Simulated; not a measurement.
# CoCl2, r2SCAN: a self-consistent calculation at fixed positions

Program: an electronic-structure code (development build), plane waves with its own PAW datasets. The cell is disordered. It was generated, and needn't be a real material.

## Input

Lengths are in Å, energies in eV and positions fractional. Keys for the starting density, mixing and convergence are left out.

```yaml
crystal:
  lattice:
    - [4.052775, -0.483291, -0.376762]
    - [-0.264892, 3.988949, -0.276348]
    - [0.385985, 0.697541, 4.050199]
  atoms:
    - { symbol: Co, position: [0.315964, 0.904044, 0.455469] }
    - { symbol: Cl, position: [0.891134, 0.308004, 0.65354] }
    - { symbol: Cl, position: [0.442928, 0.474498, 0.007218] }
kpoints:
  mp_grid: { grid: [5, 5, 5], shift: [0.0, 0.5, 0.0] }
magnetization:
  spin_polarized: false
scf:
  occupations: { method: fermi_dirac, width: 0.0836 }
  lower_state_search: "off"
hamiltonian:
  pseudopotentials: { kind: paw }
  xc: r2scan
basis:
  ecutwfc: 500
```

## Result

- Free energy: -7296.4957 eV per cell, -2432.1652 eV per atom (its zero depends on the PAW datasets)
- Energy extrapolated to zero smearing: -7296.4331 eV per cell
- Valence electrons: 31
- k-points at the start of the run: 63
- Spin: not polarised

Electrons near each atom are the smooth valence density's integral over a sphere (radii in Å: Co 1.39, Cl 1.28). The spheres may overlap, only waves up to 11 Å⁻¹ are summed, and the values aren't ionic charges.

| Atom | Electrons |
|---|---|
| Co 1 | 15.68 |
| Cl 2 | 6.12 |
| Cl 3 | 6.13 |

Long-wave Fourier components of the smooth valence density, as its integral over the cell times exp(-iG·r), in electrons:

| h k l | d, Å | Re | Im |
|---|---|---|---|
| 0 0 1 | 4.109 | -11.5 | -0.19 |
| 1 0 0 | 4.035 | -6.38 | -11.5 |
| 0 1 0 | 3.928 | 5.17 | 2.76 |
| 1 -1 0 | 3.099 | -10.4 | -4.06 |
| 0 1 1 | 2.981 | -8.04 | -9.06 |
| 1 0 -1 | 2.881 | 5.07 | 4.85 |
| 1 0 1 | 2.877 | -4.59 | 12.0 |
| 0 1 -1 | 2.716 | -15.8 | -1.97 |
| 1 1 0 | 2.596 | 5.38 | -12.7 |
| 1 -1 -1 | 2.567 | 16.1 | 4.90 |
| 1 -1 1 | 2.391 | 9.87 | 6.25 |
| 1 1 1 | 2.257 | -1.84 | 12.0 |
| 1 1 -1 | 2.137 | 0.76 | 11.5 |
| 0 0 2 | 2.055 | 9.42 | 3.69 |

This state isn't known to be the ground state.
